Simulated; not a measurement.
# SnAu2, r2SCAN: a self-consistent calculation at fixed positions

Program: an electronic-structure code (development build), plane waves with its own PAW datasets. The cell is a known structure type with other elements put in, then strained and with its atoms displaced. It was generated, and needn't be a real material.

## Input

Lengths are in Å, energies in eV and positions fractional. Keys for the starting density, mixing and convergence are left out.

```yaml
crystal:
  lattice:
    - [-0.050474, 3.522856, -0.078779]
    - [3.634211, -0.050474, -0.055226]
    - [1.862416, 1.836826, -4.662318]
  atoms:
    - { symbol: Sn, position: [0.005259, 0.972719, 0.999998] }
    - { symbol: Au, position: [0.362996, 0.351373, 0.292251] }
    - { symbol: Au, position: [0.627421, 0.654709, 0.711425] }
kpoints:
  mp_grid: { grid: [6, 5, 4], shift: [0.5, 0.5, 0.5] }
magnetization:
  spin_polarized: false
scf:
  occupations: { method: methfessel_paxton, width: 0.0414 }
  lower_state_search: "off"
hamiltonian:
  pseudopotentials: { kind: paw }
  xc: r2scan
basis:
  ecutwfc: 500
```

## Result

- Free energy: -32365.1850 eV per cell, -10788.3950 eV per atom (its zero depends on the PAW datasets)
- Energy extrapolated to zero smearing: -32365.1850 eV per cell
- Valence electrons: 52
- k-points at the start of the run: 60
- Spin: not polarised

Electrons near each atom are the smooth valence density's integral over a sphere (radii in Å: Sn 1.40, Au 1.40). The spheres may overlap, only waves up to 11 Å⁻¹ are summed, and the values aren't ionic charges.

| Atom | Electrons |
|---|---|
| Sn 1 | 12.29 |
| Au 2 | 17.91 |
| Au 3 | 17.91 |

Long-wave Fourier components of the smooth valence density, as its integral over the cell times exp(-iG·r), in electrons:

| h k l | d, Å | Re | Im |
|---|---|---|---|
| 0 0 1 | 4.590 | 3.05 | 0.09 |
| 0 1 1 | 3.414 | -7.87 | 2.05 |
| 0 1 0 | 3.341 | -6.12 | 1.80 |
| 1 0 1 | 3.337 | -5.10 | -0.55 |
| 1 0 0 | 3.238 | -8.24 | -0.80 |
| 1 -1 0 | 2.565 | 26.7 | -0.42 |
| 1 1 1 | 2.491 | 26.0 | 0.91 |
| 0 1 2 | 2.377 | 22.8 | 0.38 |
| 1 0 2 | 2.362 | 23.6 | -0.09 |
| 0 1 -1 | 2.305 | 22.5 | 0.92 |
| 0 0 2 | 2.295 | -9.13 | 0.35 |
| 1 0 -1 | 2.260 | 21.1 | 0.43 |
| 1 -1 1 | 2.249 | -0.21 | -1.47 |
| 1 1 2 | 2.240 | 1.13 | 0.89 |

This state isn't known to be the ground state.
